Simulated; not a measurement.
# Ti2Na2S2, a composed functional: a self-consistent calculation at fixed positions

Program: an electronic-structure code (development build), plane waves with its own PAW datasets. The cell is a known structure type with other elements put in, at an estimated volume. It was generated, and needn't be a real material.

## Input

Lengths are in Å, energies in eV and positions fractional. Keys for the starting density, mixing and convergence are left out.

```yaml
crystal:
  lattice:
    - [4.1674287, 0.0, 0.0]
    - [0.0, 4.1674287, 0.0]
    - [0.0, 0.0, 6.76493526]
  atoms:
    - { symbol: Ti, position: [0.75, 0.25, 0.5] }
    - { symbol: Ti, position: [0.25, 0.75, 0.5] }
    - { symbol: Na, position: [0.25, 0.25, 0.166] }
    - { symbol: Na, position: [0.75, 0.75, 0.834] }
    - { symbol: S, position: [0.25, 0.25, 0.723] }
    - { symbol: S, position: [0.75, 0.75, 0.277] }
kpoints:
  mp_grid: { grid: [3, 3, 2], shift: [0, 0, 0] }
magnetization:
  spin_polarized: false
scf:
  occupations: { method: methfessel_paxton, width: 0.0424 }
hamiltonian:
  pseudopotentials: { kind: paw }
  xc: { preset: r2scan0, exx: 0.12 }
basis:
  ecutwfc: 500
```

## Result

The hybrid ran on the mesh above. Its free energy and density were then corrected to a 4×4×3 mesh, by adding the change that an r2SCAN run showed between the two meshes.

- Free energy: -9800.5992 eV per cell, -1633.4332 eV per atom (its zero depends on the PAW datasets)
- Valence electrons: 54
- k-points at the start of the run: 6
- Spin: not polarised

Electrons near each atom are the smooth valence density's integral over a sphere (radii in Å: Ti 1.40, Na 1.40, S 1.32). The spheres may overlap, only waves up to 11 Å⁻¹ are summed, and the values aren't ionic charges.

| Atom | Electrons |
|---|---|
| Ti 1 | 10.90 |
| Ti 2 | 10.90 |
| Na 3 | 8.34 |
| Na 4 | 8.34 |
| S 5 | 5.43 |
| S 6 | 5.43 |

Long-wave Fourier components of the smooth valence density, as its integral over the cell times exp(-iG·r), in electrons:

| h k l | d, Å | Re | Im |
|---|---|---|---|
| 0 0 1 | 6.765 | -14.9 | 0.00 |
| 0 1 1 | 3.548 | -5.65 | 0.00 |
| 0 1 -1 | 3.548 | 5.65 | 0.00 |
| 1 0 1 | 3.548 | -5.65 | 0.00 |
| 1 0 -1 | 3.548 | 5.65 | 0.00 |
| 0 0 2 | 3.382 | 3.16 | 0.00 |
| 1 1 0 | 2.947 | -4.26 | 0.00 |
| 1 -1 0 | 2.947 | 4.26 | 0.00 |
| 1 1 1 | 2.702 | -19.0 | 0.00 |
| 1 1 -1 | 2.702 | -19.0 | 0.00 |
| 1 -1 1 | 2.702 | 19.0 | 0.00 |
| 1 -1 -1 | 2.702 | 19.0 | 0.00 |
| 0 1 2 | 2.626 | -12.1 | 0.00 |
| 0 1 -2 | 2.626 | 12.1 | 0.00 |

This state isn't known to be the ground state.
